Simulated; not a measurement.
# Cu2Ga2S4, r2SCAN +U: a self-consistent calculation at fixed positions

Program: an electronic-structure code (development build), plane waves with its own PAW datasets. The cell matches entry 9009886 of the Crystallography Open Database, at 0.969 times its volume per atom.

## Input

Lengths are in Å, energies in eV and positions fractional. Keys for the starting density, mixing and convergence are left out.

```yaml
crystal:
  lattice:
    - [-2.64588651, 2.64588651, 5.18266001]
    - [2.64588651, -2.64588651, 5.18266001]
    - [2.64588651, 2.64588651, -5.18266001]
  atoms:
    - { symbol: Cu, position: [0.0, 0.0, 0.0] }
    - { symbol: Cu, position: [0.75, 0.25, 0.5] }
    - { symbol: Ga, position: [0.5, 0.5, 0.0] }
    - { symbol: Ga, position: [0.25, 0.75, 0.5] }
    - { symbol: S, position: [0.375, 0.37885, 0.50385] }
    - { symbol: S, position: [0.62115, 0.125, 0.99615] }
    - { symbol: S, position: [0.875, 0.87115, 0.49615] }
    - { symbol: S, position: [0.12885, 0.625, 0.00385] }
kpoints:
  mp_grid: { grid: [4, 4, 5], shift: [0.0, 0.0, 0.5] }
magnetization:
  spin_polarized: false
scf:
  occupations: { method: gaussian, width: 0.0528 }
hamiltonian:
  pseudopotentials: { kind: paw }
  xc: r2scan
  hubbard:
    projectors: all-electron-ortho-atomic
    sites: [{ species: Cu, l: d, u_eff: 6.74 }]
basis:
  ecutwfc: 500
```

## Result

- Free energy: -24470.9653 eV per cell, -3058.8707 eV per atom (its zero depends on the PAW datasets)
- Energy extrapolated to zero smearing: -24470.9653 eV per cell
- Valence electrons: 88
- k-points at the start of the run: 27
- Spin: not polarised

Electrons near each atom are the smooth valence density's integral over a sphere (radii in Å: Cu 1.40, Ga 1.40, S 1.32). The spheres may overlap, only waves up to 11 Å⁻¹ are summed, and the values aren't ionic charges.

| Atom | Electrons |
|---|---|
| Cu 1 | 18.93 |
| Cu 2 | 18.93 |
| Ga 3 | 12.46 |
| Ga 4 | 12.46 |
| S 5 | 5.54 |
| S 6 | 5.54 |
| S 7 | 5.54 |
| S 8 | 5.54 |

Eigenvalues of the Hubbard occupation matrices (for one spin):

- Cu 1 3d: 0.99 0.99 0.99 0.99 0.99
- Cu 2 3d: 0.99 0.99 0.99 0.99 0.99

Long-wave Fourier components of the smooth valence density, as its integral over the cell times exp(-iG·r), in electrons:

| h k l | d, Å | Re | Im |
|---|---|---|---|
| 1 0 -1 | 4.713 | 5.92 | -5.92 |
| 0 1 0 | 4.713 | 5.92 | -5.92 |
| 0 1 -1 | 4.713 | 5.92 | 5.92 |
| 1 0 0 | 4.713 | 5.92 | 5.92 |
| 2 0 -1 | 3.034 | 47.6 | -10.8 |
| 0 2 -1 | 3.034 | 47.6 | -10.8 |
| 1 1 -2 | 3.034 | 47.6 | 10.8 |
| 1 1 0 | 3.034 | 47.6 | 10.8 |
| 2 1 -2 | 2.893 | 5.71 | 5.71 |
| 1 2 -2 | 2.893 | 5.71 | -5.71 |
| 1 2 -1 | 2.893 | 5.71 | 5.71 |
| 2 1 -1 | 2.893 | 5.71 | -5.71 |
| 1 -1 -1 | 2.646 | 36.2 | 0.00 |
| 1 -1 1 | 2.646 | 36.2 | 0.00 |

This state isn't known to be the ground state.
